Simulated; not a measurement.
# FeO3Ba, a composed functional: a self-consistent calculation at fixed positions

Program: an electronic-structure code (development build), plane waves with its own PAW datasets. The cell is strained, with displaced atoms. It was generated, and needn't be a real material.

## Input

Lengths are in Å, energies in eV and positions fractional. Keys for the starting density, mixing and convergence are left out.

```yaml
crystal:
  lattice:
    - [4.119856, 0.038814, 0.100226]
    - [0.038814, 4.086727, 0.036447]
    - [0.100226, 0.036447, 4.060351]
  atoms:
    - { symbol: Fe, position: [0.522654, 0.54443, 0.52536], spin: 4.0 }
    - { symbol: O, position: [0.485822, 0.460076, 0.021311] }
    - { symbol: O, position: [0.025513, 0.497277, 0.500122] }
    - { symbol: O, position: [0.499054, 0.971329, 0.522074] }
    - { symbol: Ba, position: [0.986567, 0.984701, 0.994039] }
kpoints:
  mp_grid: { grid: [3, 3, 3], shift: [0, 0, 0] }
magnetization:
  spin_polarized: true
scf:
  occupations: { method: fermi_dirac, width: 0.1028 }
hamiltonian:
  pseudopotentials: { kind: paw }
  xc:
    exchange: pbe
    correlation: pbe
    exx: { coeff: 0.444, omega: 0.243 }
basis:
  ecutwfc: 420
```

## Result

The hybrid ran on the mesh above. Its free energy and density were then corrected to a 5×5×5 mesh, by adding the change that a PBE run showed between the two meshes.

- Free energy: -12139.4237 eV per cell, -2427.8847 eV per atom (its zero depends on the PAW datasets)
- Valence electrons: 44
- k-points at the start of the run: 14
- Spin: collinear
- Total spin moment of the cell: about 4.0 μB

Electrons near each atom are the smooth valence density's integral over a sphere (radii in Å: Fe 1.40, O 0.95, Ba 1.40). The spheres may overlap, only waves up to 11 Å⁻¹ are summed, and the values aren't ionic charges. The spin moments are the program's own, from other spheres that don't overlap.

| Atom | Electrons | Spin moment, μB |
|---|---|---|
| Fe 1 | 15.80 | 3.70 |
| O 2 | 5.64 | -0.12 |
| O 3 | 5.64 | -0.14 |
| O 4 | 5.72 | 0.03 |
| Ba 5 | 7.38 | 0.00 |

Long-wave Fourier components of the smooth valence density, as the integral over the cell of the density times exp(-iG·r), in electrons:

| h k l | d, Å | Re | Im |
|---|---|---|---|
| 1 0 0 | 4.116 | -12.5 | 0.91 |
| 0 1 0 | 4.086 | -12.0 | 3.60 |
| 0 0 1 | 4.056 | -12.4 | 2.24 |
| 1 0 1 | 2.962 | 9.28 | -2.53 |
| 1 1 0 | 2.926 | 8.51 | -2.62 |
| 0 1 1 | 2.904 | 8.55 | -4.87 |
| 1 -1 0 | 2.873 | 9.46 | 2.32 |
| 0 1 -1 | 2.854 | 9.88 | -4.10 |
| 1 0 -1 | 2.821 | 9.41 | 0.68 |
| 1 1 1 | 2.428 | 5.28 | 6.25 |
| 1 -1 1 | 2.369 | 3.17 | -2.66 |
| 1 1 -1 | 2.322 | 3.04 | 5.05 |
| 1 -1 -1 | 2.321 | 3.71 | -3.75 |
| 2 0 0 | 2.058 | 18.4 | -2.64 |

This state isn't known to be the ground state. The atoms' spin moments are those before the correction to the finer mesh. A hybrid can settle in a wrong state on a partly filled d or f shell, so these values are doubtful.
